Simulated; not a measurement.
# LuCuGa3, LDA with spin-orbit coupling: a self-consistent calculation at fixed positions

Program: an electronic-structure code (development build), plane waves with its own PAW datasets. The cell is a known structure type with other elements put in, at an estimated volume. It was generated, and needn't be a real material.

## Input

Lengths are in Å, energies in eV and positions fractional. Keys for the starting density, mixing and convergence are left out.

```yaml
crystal:
  lattice:
    - [0.0, 4.054566, 0.0]
    - [4.054566, 0.0, 0.0]
    - [2.027283, 2.027283, -5.183968]
  atoms:
    - { symbol: Lu, position: [0.11609, 0.11609, 0.76782] }
    - { symbol: Cu, position: [0.5141, 0.5141, 0.9718], spin: 1, spin_axis: [0.34222, 0.34222, -0.87509] }
    - { symbol: Ga, position: [0.86627, 0.36627, 0.26746] }
    - { symbol: Ga, position: [0.36627, 0.86627, 0.26746] }
    - { symbol: Ga, position: [0.7359, 0.7359, 0.5282] }
kpoints:
  mp_grid: { grid: [5, 5, 4], shift: [0.5, 0.5, 0.5] }
magnetization:
  noncollinear: true
  spin_orbit: true
scf:
  occupations: { method: cold, width: 0.0607 }
hamiltonian:
  pseudopotentials: { kind: paw_fr }
  xc: lda
basis:
  ecutwfc: 420
```

## Result

- Free energy: -32188.4295 eV per cell, -6437.6859 eV per atom (its zero depends on the PAW datasets)
- Energy extrapolated to zero smearing: -32188.4295 eV per cell
- Valence electrons: 83
- k-points at the start of the run: 50
- Spin: spinor wavefunctions, with every site's spin moment under 0.01 μB

Electrons near each atom are the smooth valence density's integral over a sphere (radii in Å: Lu 1.40, Cu 1.40, Ga 1.40). The spheres may overlap, only waves up to 11 Å⁻¹ are summed, and the values aren't ionic charges.

| Atom | Electrons |
|---|---|
| Lu 1 | 22.78 |
| Cu 2 | 18.83 |
| Ga 3 | 12.28 |
| Ga 4 | 12.28 |
| Ga 5 | 12.53 |

Long-wave Fourier components of the smooth valence density, as its integral over the cell times exp(-iG·r), in electrons:

| h k l | d, Å | Re | Im |
|---|---|---|---|
| 0 0 1 | 5.184 | 5.80 | 3.99 |
| 0 1 0 | 3.776 | -2.45 | -1.26 |
| 0 1 1 | 3.776 | -2.45 | 1.26 |
| 1 0 0 | 3.776 | -2.45 | -1.26 |
| 1 0 1 | 3.776 | -2.45 | 1.26 |
| 1 1 1 | 2.867 | 22.0 | 0.00 |
| 1 -1 0 | 2.867 | 22.0 | 0.00 |
| 0 1 2 | 2.630 | -20.1 | 17.4 |
| 0 1 -1 | 2.630 | -20.1 | -17.4 |
| 1 0 2 | 2.630 | -20.1 | 17.4 |
| 1 0 -1 | 2.630 | -20.1 | -17.4 |
| 0 0 2 | 2.592 | -11.0 | 8.94 |
| 1 1 0 | 2.509 | 8.48 | -35.1 |
| 1 1 2 | 2.509 | 8.48 | 35.1 |

This state isn't known to be the ground state.
